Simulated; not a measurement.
# Sc8Gd4, r2SCAN: a self-consistent calculation at fixed positions

Program: an electronic-structure code (development build), plane waves with its own PAW datasets. The cell is a known structure type with other elements put in, at an estimated volume. It was generated, and needn't be a real material.

## Input

Lengths are in Å, energies in eV and positions fractional. Keys for the starting density, mixing and convergence are left out.

```yaml
crystal:
  lattice:
    - [7.161813, 0.0, 0.0]
    - [0.0, 4.879202, 0.0]
    - [0.0, 0.0, 8.915327]
  atoms:
    - { symbol: Sc, position: [0.983, 0.25, 0.675] }
    - { symbol: Sc, position: [0.517, 0.75, 0.175] }
    - { symbol: Sc, position: [0.483, 0.25, 0.825] }
    - { symbol: Sc, position: [0.017, 0.75, 0.325] }
    - { symbol: Sc, position: [0.852, 0.25, 0.074] }
    - { symbol: Sc, position: [0.648, 0.75, 0.574] }
    - { symbol: Sc, position: [0.352, 0.25, 0.426] }
    - { symbol: Sc, position: [0.148, 0.75, 0.926] }
    - { symbol: Gd, position: [0.257, 0.25, 0.103] }
    - { symbol: Gd, position: [0.243, 0.75, 0.603] }
    - { symbol: Gd, position: [0.757, 0.25, 0.397] }
    - { symbol: Gd, position: [0.743, 0.75, 0.897] }
kpoints:
  mp_grid: { grid: [3, 4, 2], shift: [0.5, 0.0, 0.5] }
magnetization:
  spin_polarized: false
scf:
  occupations: { method: fermi_dirac }
hamiltonian:
  pseudopotentials: { kind: paw }
  xc: r2scan
basis:
  ecutwfc: 500
```

## Result

- Free energy: -54473.5685 eV per cell, -4539.4640 eV per atom (its zero depends on the PAW datasets)
- Energy extrapolated to zero smearing: -54473.2428 eV per cell
- Valence electrons: 160
- k-points at the start of the run: 6
- Spin: not polarised

Electrons near each atom are the smooth valence density's integral over a sphere (radii in Å: Sc 1.40, Gd 1.40). The spheres may overlap, only waves up to 11 Å⁻¹ are summed, and the values aren't ionic charges.

| Atom | Electrons |
|---|---|
| Sc 1 | 9.38 |
| Sc 2 | 9.38 |
| Sc 3 | 9.38 |
| Sc 4 | 9.38 |
| Sc 5 | 9.53 |
| Sc 6 | 9.53 |
| Sc 7 | 9.53 |
| Sc 8 | 9.53 |
| Gd 9 | 16.06 |
| Gd 10 | 16.06 |
| Gd 11 | 16.06 |
| Gd 12 | 16.06 |

Long-wave Fourier components of the smooth valence density, as its integral over the cell times exp(-iG·r), in electrons:

| h k l | d, Å | Re | Im |
|---|---|---|---|
| 1 0 1 | 5.583 | 0.93 | 0.00 |
| 1 0 -1 | 5.583 | 0.93 | 0.00 |
| 0 0 2 | 4.458 | 15.3 | 0.00 |
| 0 1 1 | 4.280 | -18.0 | 0.00 |
| 0 1 -1 | 4.280 | 18.0 | 0.00 |
| 1 0 2 | 3.784 | -26.0 | 0.00 |
| 1 0 -2 | 3.784 | 26.0 | 0.00 |
| 1 1 1 | 3.674 | -19.3 | 0.00 |
| 1 1 -1 | 3.674 | -19.3 | 0.00 |
| 1 -1 1 | 3.674 | 19.3 | 0.00 |
| 1 -1 -1 | 3.674 | 19.3 | 0.00 |
| 2 0 0 | 3.581 | -27.8 | 0.00 |
| 2 0 1 | 3.323 | 8.94 | 0.00 |
| 2 0 -1 | 3.323 | -8.94 | 0.00 |

This state isn't known to be the ground state.
